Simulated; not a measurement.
# NbFeF6, r2SCAN +U with spin-orbit coupling: a self-consistent calculation at fixed positions

Program: an electronic-structure code (development build), plane waves with its own PAW datasets. The cell is a known structure type with other elements put in, then strained and with its atoms displaced. It was generated, and needn't be a real material.

## Input

Lengths are in Å, energies in eV and positions fractional. Keys for the starting density, mixing and convergence are left out.

```yaml
crystal:
  lattice:
    - [0.076533, 5.383759, 0.032263]
    - [5.651392, 0.076533, -0.076128]
    - [2.922039, 2.705533, -4.069193]
  atoms:
    - { symbol: Nb, position: [0.993645, 0.012546, 0.994142], spin: 1, spin_axis: [0.07181, -0.86126, 0.50306] }
    - { symbol: Fe, position: [0.433417, 0.463205, 0.02493], spin: 4, spin_axis: [0.07181, -0.86126, 0.50306] }
    - { symbol: F, position: [0.21091, 0.235011, 0.013573] }
    - { symbol: F, position: [0.259452, 0.734273, 0.985547] }
    - { symbol: F, position: [0.761806, 0.713222, 0.036679] }
    - { symbol: F, position: [0.752442, 0.253981, 0.97433] }
    - { symbol: F, position: [0.242903, 0.256513, 0.515171] }
    - { symbol: F, position: [0.784916, 0.767267, 0.474834] }
kpoints:
  mp_grid: { grid: [4, 4, 5], shift: [0.5, 0.5, 0.0] }
magnetization:
  noncollinear: true
  spin_orbit: true
scf:
  occupations: { method: fermi_dirac }
hamiltonian:
  pseudopotentials: { kind: paw_fr }
  xc: r2scan
  hubbard:
    projectors: all-electron-ortho-atomic
    sites:
      - { species: Fe, l: d, u_eff: 3.94 }
      - { species: Nb, l: d, u_eff: 0.62 }
basis:
  ecutwfc: 500
```

## Result

- Free energy: -13904.5270 eV per cell, -1738.0659 eV per atom (its zero depends on the PAW datasets)
- Energy extrapolated to zero smearing: -13904.5235 eV per cell
- Valence electrons: 71
- k-points at the start of the run: 80
- Spin: spinor wavefunctions
- Total spin moment of the cell: about (0.2, -2.6, 1.5) μB

Electrons near each atom are the smooth valence density's integral over a sphere (radii in Å: Nb 1.40, Fe 1.40, F 0.96). The spheres may overlap, only waves up to 11 Å⁻¹ are summed, and the values aren't ionic charges. The spin moments are the program's own, under a smooth weight round each atom that overlaps its neighbours', so an atom can show some of a neighbour's spin and they needn't add up to the total.

| Atom | Electrons | Spin moment (x, y, z), μB |
|---|---|---|
| Nb 1 | 12.28 | -0.04, 0.54, -0.31 |
| Fe 2 | 16.07 | 0.25, -3.04, 1.78 |
| F 3 | 6.92 | 0.01, -0.18, 0.10 |
| F 4 | 6.86 | 0.03, -0.33, 0.19 |
| F 5 | 6.76 | 0.00, 0.00, 0.00 |
| F 6 | 6.84 | 0.00, -0.03, 0.01 |
| F 7 | 6.81 | 0.01, -0.05, 0.03 |
| F 8 | 6.78 | 0.00, 0.02, -0.01 |

Eigenvalues of the Hubbard occupation matrices (spin and orbital together):

- Nb 1 4d: 0.15 0.18 0.19 0.19 0.21 0.25 0.25 0.26 0.27 0.94
- Fe 2 3d: 0.04 0.04 0.06 0.10 0.99 0.99 0.99 1.00 1.00 1.00

Long-wave Fourier components of the smooth valence density, as its integral over the cell times exp(-iG·r), in electrons:

| h k l | d, Å | Re | Im |
|---|---|---|---|
| 0 1 1 | 4.694 | -3.18 | -1.40 |
| 0 1 0 | 4.572 | -5.08 | -3.81 |
| 1 0 0 | 4.508 | 0.35 | -4.90 |
| 1 0 1 | 4.455 | -1.60 | -2.99 |
| 0 0 1 | 4.046 | 33.2 | -2.47 |
| 1 1 1 | 3.952 | 31.8 | 4.80 |
| 1 -1 0 | 3.843 | 32.3 | 3.16 |
| 1 1 2 | 2.842 | 6.11 | 8.28 |
| 1 -1 -1 | 2.826 | 6.10 | 7.69 |
| 0 2 1 | 2.824 | 6.34 | -2.62 |
| 1 1 0 | 2.812 | 4.70 | 5.45 |
| 1 -1 1 | 2.748 | 5.63 | -1.77 |
| 2 0 1 | 2.691 | 4.34 | 5.31 |
| 0 1 2 | 2.461 | -6.00 | 0.71 |

This state isn't known to be the ground state.
